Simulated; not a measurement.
# Cs4Sn2Hf4, r2SCAN: a self-consistent calculation at fixed positions

Program: an electronic-structure code (development build), plane waves with its own PAW datasets. The cell is a known structure type with other elements put in, then strained and with its atoms displaced. It was generated, and needn't be a real material.

## Input

Lengths are in Å, energies in eV and positions fractional. Keys for the starting density, mixing and convergence are left out.

```yaml
crystal:
  lattice:
    - [-0.002534, 0.016443, 6.770832]
    - [7.142691, -3.765147, 3.373601]
    - [7.139416, 3.754134, -3.378943]
  atoms:
    - { symbol: Cs, position: [0.34603, 0.000849, 0.717151] }
    - { symbol: Cs, position: [0.657102, 0.986337, 0.316393] }
    - { symbol: Cs, position: [0.167292, 0.694743, 0.034514] }
    - { symbol: Cs, position: [0.837188, 0.313398, 0.008212] }
    - { symbol: Sn, position: [0.23061, 0.494557, 0.501513] }
    - { symbol: Sn, position: [0.741618, 0.503889, 0.490335] }
    - { symbol: Hf, position: [0.341055, 0.774164, 0.437071] }
    - { symbol: Hf, position: [0.677987, 0.22436, 0.586002] }
    - { symbol: Hf, position: [0.184558, 0.427284, 0.772685] }
    - { symbol: Hf, position: [0.835261, 0.575831, 0.225257] }
kpoints:
  mp_grid: { grid: [4, 3, 3], shift: [0.5, 0.0, 0.0] }
magnetization:
  spin_polarized: false
scf:
  occupations: { method: methfessel_paxton, width: 0.0823 }
  lower_state_search: "off"
hamiltonian:
  pseudopotentials: { kind: paw }
  xc: r2scan
basis:
  ecutwfc: 500
```

## Result

- Free energy: -97735.8871 eV per cell, -9773.5887 eV per atom (its zero depends on the PAW datasets)
- Energy extrapolated to zero smearing: -97735.8867 eV per cell
- Valence electrons: 168
- k-points at the start of the run: 18
- Spin: not polarised

Electrons near each atom are the smooth valence density's integral over a sphere (radii in Å: Cs 1.40, Sn 1.40, Hf 1.40). The spheres may overlap, only waves up to 11 Å⁻¹ are summed, and the values aren't ionic charges.

| Atom | Electrons |
|---|---|
| Cs 1 | 6.71 |
| Cs 2 | 6.71 |
| Cs 3 | 6.72 |
| Cs 4 | 6.70 |
| Sn 5 | 13.04 |
| Sn 6 | 12.93 |
| Hf 7 | 23.92 |
| Hf 8 | 23.96 |
| Hf 9 | 24.04 |
| Hf 10 | 24.13 |

Long-wave Fourier components of the smooth valence density, as its integral over the cell times exp(-iG·r), in electrons:

| h k l | d, Å | Re | Im |
|---|---|---|---|
| 0 1 1 | 7.141 | 47.0 | 0.62 |
| 0 1 0 | 6.669 | -50.8 | 1.03 |
| 0 0 1 | 6.661 | -50.3 | 1.04 |
| 1 0 -1 | 6.120 | -1.30 | 3.10 |
| 1 1 0 | 6.116 | -2.32 | 0.00 |
| 1 0 0 | 5.049 | -1.29 | 0.08 |
| 1 1 -1 | 5.024 | 3.77 | -2.09 |
| 1 -1 -1 | 4.125 | 53.5 | -3.78 |
| 1 1 1 | 4.119 | -52.3 | 5.33 |
| 1 2 0 | 4.110 | 56.9 | -4.47 |
| 1 0 -2 | 4.108 | -51.9 | 2.09 |
| 0 2 1 | 4.028 | -18.1 | -1.57 |
| 0 1 2 | 4.022 | -17.7 | 4.79 |
| 1 -1 -2 | 3.896 | -0.52 | -2.69 |

This state isn't known to be the ground state.
